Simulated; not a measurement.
# RuRb2Cl6, PBE +U with spin-orbit coupling: a self-consistent calculation at fixed positions

Program: an electronic-structure code (development build), plane waves with its own PAW datasets. The cell is a known structure type with other elements put in, at an estimated volume. It was generated, and needn't be a real material.

## Input

Lengths are in Å, energies in eV and positions fractional. Keys for the starting density, mixing and convergence are left out.

```yaml
crystal:
  lattice:
    - [0.0, 5.08127456, 5.08127456]
    - [5.08127456, 0.0, 5.08127456]
    - [5.08127456, 5.08127456, 0.0]
  atoms:
    - { symbol: Ru, position: [0.0, 0.0, 0.0] }
    - { symbol: Rb, position: [0.25, 0.25, 0.25] }
    - { symbol: Rb, position: [0.75, 0.75, 0.75] }
    - { symbol: Cl, position: [0.774904004, 0.225095996, 0.225095996] }
    - { symbol: Cl, position: [0.225095996, 0.774904004, 0.774904004] }
    - { symbol: Cl, position: [0.225095996, 0.774904004, 0.225095996] }
    - { symbol: Cl, position: [0.774904004, 0.225095996, 0.774904004] }
    - { symbol: Cl, position: [0.225095996, 0.225095996, 0.774904004] }
    - { symbol: Cl, position: [0.774904004, 0.774904004, 0.225095996] }
kpoints:
  mp_grid: { grid: [3, 3, 3], shift: [0.0, 0.0, 0.0] }
magnetization:
  noncollinear: true
  spin_orbit: true
scf:
  occupations: { method: fermi_dirac }
hamiltonian:
  pseudopotentials: { kind: paw_fr }
  xc: pbe
  hubbard:
    projectors: all-electron-ortho-atomic
    sites: [{ species: Ru, l: d, u_eff: 2.4 }]
basis:
  ecutwfc: 420
```

## Result

- Free energy: -18901.8994 eV per cell, -2100.2110 eV per atom (its zero depends on the PAW datasets)
- Energy extrapolated to zero smearing: -18901.8845 eV per cell
- Valence electrons: 76
- k-points at the start of the run: 4
- Spin: spinor wavefunctions, with every site's spin moment under 0.01 μB

Electrons near each atom are the smooth valence density's integral over a sphere (radii in Å: Ru 1.40, Rb 1.40, Cl 1.28). The spheres may overlap, only waves up to 11 Å⁻¹ are summed, and the values aren't ionic charges.

| Atom | Electrons |
|---|---|
| Ru 1 | 15.38 |
| Rb 2 | 7.43 |
| Rb 3 | 7.43 |
| Cl 4 | 6.26 |
| Cl 5 | 6.26 |
| Cl 6 | 6.26 |
| Cl 7 | 6.26 |
| Cl 8 | 6.26 |
| Cl 9 | 6.26 |

Eigenvalues of the Hubbard occupation matrices (spin and orbital together):

- Ru 1 4d: 0.36 0.36 0.51 0.51 0.51 0.51 0.98 0.98 0.98 0.98

Long-wave Fourier components of the smooth valence density, as its integral over the cell times exp(-iG·r), in electrons:

| h k l | d, Å | Re | Im |
|---|---|---|---|
| 0 0 1 | 5.867 | 19.1 | 0.00 |
| 0 1 0 | 5.867 | 19.1 | 0.00 |
| 1 0 0 | 5.867 | 19.1 | 0.00 |
| 1 1 1 | 5.867 | 19.1 | 0.00 |
| 0 1 1 | 5.081 | 11.6 | 0.00 |
| 1 0 1 | 5.081 | 11.6 | 0.00 |
| 1 1 0 | 5.081 | 11.6 | 0.00 |
| 0 1 -1 | 3.593 | 13.1 | 0.00 |
| 1 0 -1 | 3.593 | 13.1 | 0.00 |
| 1 1 2 | 3.593 | 13.1 | 0.00 |
| 1 2 1 | 3.593 | 13.1 | 0.00 |
| 1 -1 0 | 3.593 | 13.1 | 0.00 |
| 2 1 1 | 3.593 | 13.1 | 0.00 |
| 0 1 2 | 3.064 | 8.63 | 0.00 |

A later search on this cell and these settings reached a state 38 meV per atom lower, so the state above isn't the ground state.
